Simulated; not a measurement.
# Zr4O4Ga4, r2SCAN with spin-orbit coupling: a self-consistent calculation at fixed positions

Program: an electronic-structure code (development build), plane waves with its own PAW datasets. The cell is a known structure type with other elements put in, then strained and with its atoms displaced. It was generated, and needn't be a real material.

## Input

Lengths are in Å, energies in eV and positions fractional. Keys for the starting density, mixing and convergence are left out.

```yaml
crystal:
  lattice:
    - [5.666375, -0.005403, 0.021739]
    - [-0.005403, 5.612005, -0.00181]
    - [0.021739, -0.00181, 5.587711]
  atoms:
    - { symbol: Zr, position: [0.313473, 0.307465, 0.296345] }
    - { symbol: Zr, position: [0.187989, 0.698744, 0.797216] }
    - { symbol: Zr, position: [0.784575, 0.181785, 0.685181] }
    - { symbol: Zr, position: [0.699355, 0.808881, 0.169285] }
    - { symbol: O, position: [0.924327, 0.938261, 0.919805] }
    - { symbol: O, position: [0.575224, 0.085116, 0.442931] }
    - { symbol: O, position: [0.426678, 0.580742, 0.080994] }
    - { symbol: O, position: [0.075755, 0.433957, 0.581015] }
    - { symbol: Ga, position: [0.583717, 0.575973, 0.572133] }
    - { symbol: Ga, position: [0.911854, 0.416931, 0.059671] }
    - { symbol: Ga, position: [0.075813, 0.938217, 0.425713] }
    - { symbol: Ga, position: [0.397568, 0.062052, 0.93117] }
kpoints:
  mp_grid: { grid: [3, 3, 3], shift: [0.5, 0.0, 0.5] }
magnetization:
  noncollinear: true
  spin_orbit: true
scf:
  occupations: { method: gaussian, width: 0.0187 }
hamiltonian:
  pseudopotentials: { kind: paw_fr }
  xc: r2scan
basis:
  ecutwfc: 500
```

## Result

- Free energy: -34187.5134 eV per cell, -2848.9594 eV per atom (its zero depends on the PAW datasets)
- Energy extrapolated to zero smearing: -34187.5130 eV per cell
- Valence electrons: 124
- k-points at the start of the run: 14
- Spin: spinor wavefunctions, with every site's spin moment under 0.01 μB

Electrons near each atom are the smooth valence density's integral over a sphere (radii in Å: Zr 1.40, O 0.95, Ga 1.40). The spheres may overlap, only waves up to 11 Å⁻¹ are summed, and the values aren't ionic charges.

| Atom | Electrons |
|---|---|
| Zr 1 | 10.42 |
| Zr 2 | 10.48 |
| Zr 3 | 10.70 |
| Zr 4 | 10.44 |
| O 5 | 5.82 |
| O 6 | 5.83 |
| O 7 | 5.78 |
| O 8 | 5.74 |
| Ga 9 | 12.19 |
| Ga 10 | 12.21 |
| Ga 11 | 12.29 |
| Ga 12 | 12.37 |

Long-wave Fourier components of the smooth valence density, as its integral over the cell times exp(-iG·r), in electrons:

| h k l | d, Å | Re | Im |
|---|---|---|---|
| 1 0 0 | 5.666 | -0.19 | 0.43 |
| 0 1 0 | 5.612 | 2.11 | -0.40 |
| 0 0 1 | 5.588 | 1.11 | 1.60 |
| 1 0 1 | 3.994 | 0.02 | 2.06 |
| 1 -1 0 | 3.991 | 0.86 | -0.74 |
| 1 1 0 | 3.983 | 1.61 | -0.89 |
| 1 0 -1 | 3.963 | 1.18 | -3.13 |
| 0 1 -1 | 3.961 | 1.78 | 1.85 |
| 0 1 1 | 3.958 | -0.97 | 2.61 |
| 1 -1 1 | 3.257 | -12.9 | -17.2 |
| 1 1 1 | 3.251 | -15.6 | 10.8 |
| 1 -1 -1 | 3.239 | -13.4 | 17.8 |
| 1 1 -1 | 3.236 | -15.0 | -17.5 |
| 2 0 0 | 2.833 | 8.87 | 0.58 |

This state isn't known to be the ground state.
